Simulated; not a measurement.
# AgAu, BLYP: a self-consistent calculation at fixed positions

Program: an electronic-structure code (development build), plane waves with its own PAW datasets. The system is an isolated atom, molecule or cluster in a periodic box.

## Input

Lengths are in Å, energies in eV and positions fractional. Keys for the starting density, mixing and convergence are left out.

```yaml
crystal:
  lattice:
    - [15.082947, 0.0, 0.0]
    - [0.0, 14.245717, 0.0]
    - [0.0, 0.0, 11.916574]
  atoms:
    - { symbol: Ag, position: [0.363757535, 0.590831841, 0.540032058], spin: 1.0 }
    - { symbol: Au, position: [0.636242465, 0.409168159, 0.459967942], spin: 1.0 }
kpoints:
  mp_grid: { grid: [1, 1, 1], shift: [0.0, 0.0, 0.0] }
magnetization:
  spin_polarized: true
scf:
  occupations: { method: fermi_dirac, width: 0.0404 }
hamiltonian:
  pseudopotentials: { kind: paw }
  xc: blyp
basis:
  ecutwfc: 420
```

## Result

- Free energy: -20777.6791 eV per cell, -10388.8395 eV per atom (its zero depends on the PAW datasets)
- Energy extrapolated to zero smearing: -20777.6754 eV per cell
- Valence electrons: 38
- k-points at the start of the run: 1
- Spin: collinear
- Total spin moment of the cell: about 0.0 μB

Electrons near each atom are the smooth valence density's integral over a sphere (radii in Å: Ag 1.40, Au 1.40). The spheres may overlap, only waves up to 11 Å⁻¹ are summed, and the values aren't ionic charges. The spin moments are the program's own, from other spheres that don't overlap.

| Atom | Electrons | Spin moment, μB |
|---|---|---|
| Ag 1 | 17.74 | -0.64 |
| Au 2 | 17.56 | 0.67 |

Long-wave Fourier components of the smooth valence density, as its integral over the cell times exp(-iG·r), in electrons:

| h k l | d, Å | Re | Im |
|---|---|---|---|
| 1 0 0 | 15.083 | -24.4 | 0.16 |
| 0 1 0 | 14.246 | -31.3 | -0.11 |
| 0 0 1 | 11.917 | -35.6 | -0.04 |
| 1 1 0 | 10.357 | 34.9 | -0.04 |
| 1 -1 0 | 10.357 | 5.26 | -0.14 |
| 1 0 1 | 9.350 | 29.7 | -0.05 |
| 1 0 -1 | 9.350 | 16.1 | -0.09 |
| 0 1 1 | 9.140 | 24.5 | 0.06 |
| 0 1 -1 | 9.140 | 34.2 | 0.02 |
| 1 1 1 | 7.817 | -35.3 | 0.00 |
| 1 1 -1 | 7.817 | -30.3 | 0.01 |
| 1 -1 1 | 7.817 | -13.6 | 0.02 |
| 1 -1 -1 | 7.817 | 3.75 | 0.03 |
| 2 0 0 | 7.542 | -4.90 | -0.01 |

This state isn't known to be the ground state.
